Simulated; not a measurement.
# Au4Al2Lu2, r2SCAN: a self-consistent calculation at fixed positions

Program: an electronic-structure code (development build), plane waves with its own PAW datasets. The cell is disordered. It was generated, and needn't be a real material.

## Input

Lengths are in Å, energies in eV and positions fractional. Keys for the starting density, mixing and convergence are left out.

```yaml
crystal:
  lattice:
    - [5.02561, -0.532448, 0.524848]
    - [-0.010051, 5.31126, 0.697598]
    - [-0.43157, 0.020365, 5.247633]
  atoms:
    - { symbol: Au, position: [0.166771, 0.448367, 0.339506] }
    - { symbol: Au, position: [0.792956, 0.120955, 0.573332] }
    - { symbol: Au, position: [0.756209, 0.316169, 0.11728] }
    - { symbol: Au, position: [0.779514, 0.562666, 0.678198] }
    - { symbol: Al, position: [0.219146, 0.262079, 0.777462] }
    - { symbol: Al, position: [0.140306, 0.96891, 0.145635] }
    - { symbol: Lu, position: [0.298631, 0.778958, 0.713743] }
    - { symbol: Lu, position: [0.621849, 0.792996, 0.204768] }
kpoints:
  mp_grid: { grid: [4, 4, 4], shift: [0.0, 0.5, 0.5] }
magnetization:
  spin_polarized: false
scf:
  occupations: { method: gaussian, width: 0.0146 }
  lower_state_search: "off"
hamiltonian:
  pseudopotentials: { kind: paw }
  xc: r2scan
basis:
  ecutwfc: 500
```

## Result

- Free energy: -83220.9154 eV per cell, -10402.6144 eV per atom (its zero depends on the PAW datasets)
- Energy extrapolated to zero smearing: -83220.9151 eV per cell
- Valence electrons: 132
- k-points at the start of the run: 32
- Spin: not polarised

Electrons near each atom are the smooth valence density's integral over a sphere (radii in Å: Au 1.40, Al 1.40, Lu 1.40). The spheres may overlap, only waves up to 11 Å⁻¹ are summed, and the values aren't ionic charges.

| Atom | Electrons |
|---|---|
| Au 1 | 18.20 |
| Au 2 | 18.21 |
| Au 3 | 18.25 |
| Au 4 | 18.24 |
| Al 5 | 2.48 |
| Al 6 | 2.40 |
| Lu 7 | 23.16 |
| Lu 8 | 23.15 |

Long-wave Fourier components of the smooth valence density, as its integral over the cell times exp(-iG·r), in electrons:

| h k l | d, Å | Re | Im |
|---|---|---|---|
| 0 1 0 | 5.284 | -13.5 | 16.0 |
| 0 0 1 | 5.215 | -15.4 | -2.13 |
| 1 0 0 | 5.056 | -4.81 | 24.3 |
| 0 1 1 | 3.994 | -11.7 | 5.54 |
| 1 -1 0 | 3.842 | -27.9 | 26.0 |
| 1 0 1 | 3.694 | 2.36 | 11.0 |
| 1 0 -1 | 3.570 | -21.4 | 0.79 |
| 1 1 0 | 3.490 | 6.33 | -20.1 |
| 0 1 -1 | 3.482 | 12.5 | -5.21 |
| 1 -1 -1 | 3.207 | -22.0 | 4.48 |
| 1 1 1 | 3.066 | 7.65 | 17.2 |
| 1 -1 1 | 2.991 | 27.8 | -25.2 |
| 1 1 -1 | 2.759 | -9.18 | -35.3 |
| 0 2 0 | 2.642 | -19.1 | 10.0 |

This state isn't known to be the ground state.
